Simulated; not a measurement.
# Nd2Ba4S, PBE: a self-consistent calculation at fixed positions

Program: an electronic-structure code (development build), plane waves with its own PAW datasets. The cell is a crystal's, with a point defect. It was generated, and needn't be a real material.

## Input

Lengths are in Å, energies in eV and positions fractional. Keys for the starting density, mixing and convergence are left out.

```yaml
crystal:
  lattice:
    - [-2.227504, 2.299168, 7.779041]
    - [4.491035, -0.00843, 0.012495]
    - [-0.016861, 9.018163, 0.045432]
  atoms:
    - { symbol: Nd, position: [0.018691, 0.974179, 0.982143] }
    - { symbol: Nd, position: [0.017463, 0.952255, 0.48046] }
    - { symbol: Ba, position: [0.746738, 0.410166, 0.324881] }
    - { symbol: Ba, position: [0.717148, 0.354695, 0.817762] }
    - { symbol: Ba, position: [0.268562, 0.646789, 0.158341] }
    - { symbol: Ba, position: [0.292438, 0.720669, 0.684729] }
    - { symbol: S, position: [0.674589, 0.77789, 0.617954] }
kpoints:
  mp_grid: { grid: [3, 4, 2], shift: [0.5, 0.0, 0.5] }
magnetization:
  spin_polarized: false
scf:
  occupations: { method: fermi_dirac }
  lower_state_search: "off"
hamiltonian:
  pseudopotentials: { kind: paw }
  xc: pbe
basis:
  ecutwfc: 420
```

## Result

- Free energy: -39360.3518 eV per cell, -5622.9074 eV per atom (its zero depends on the PAW datasets)
- Energy extrapolated to zero smearing: -39359.5433 eV per cell
- Valence electrons: 74
- k-points at the start of the run: 12
- Spin: not polarised

Electrons near each atom are the smooth valence density's integral over a sphere (radii in Å: Nd 1.40, Ba 1.40, S 1.32). The spheres may overlap, only waves up to 11 Å⁻¹ are summed, and the values aren't ionic charges.

| Atom | Electrons |
|---|---|
| Nd 1 | 11.53 |
| Nd 2 | 11.56 |
| Ba 3 | 7.38 |
| Ba 4 | 7.41 |
| Ba 5 | 7.39 |
| Ba 6 | 7.40 |
| S 7 | 5.42 |

Long-wave Fourier components of the smooth valence density, as its integral over the cell times exp(-iG·r), in electrons:

| h k l | d, Å | Re | Im |
|---|---|---|---|
| 0 0 1 | 8.637 | -3.11 | 4.41 |
| 1 0 0 | 7.774 | 17.0 | 2.13 |
| 1 0 1 | 6.838 | -1.24 | -9.32 |
| 1 0 -1 | 5.095 | 3.72 | -0.92 |
| 1 0 2 | 4.342 | 6.40 | 4.18 |
| 0 1 0 | 4.321 | 6.01 | 10.8 |
| 0 0 2 | 4.319 | 5.25 | -0.29 |
| 1 -1 0 | 4.308 | 5.05 | -6.48 |
| 2 0 1 | 4.001 | 3.47 | -0.34 |
| 1 -1 1 | 3.993 | -3.41 | 0.90 |
| 0 1 1 | 3.986 | -3.13 | -1.17 |
| 2 0 0 | 3.887 | -4.12 | -5.44 |
| 0 1 -1 | 3.754 | 1.45 | -6.87 |
| 1 -1 -1 | 3.731 | -1.05 | 0.38 |

This state isn't known to be the ground state.
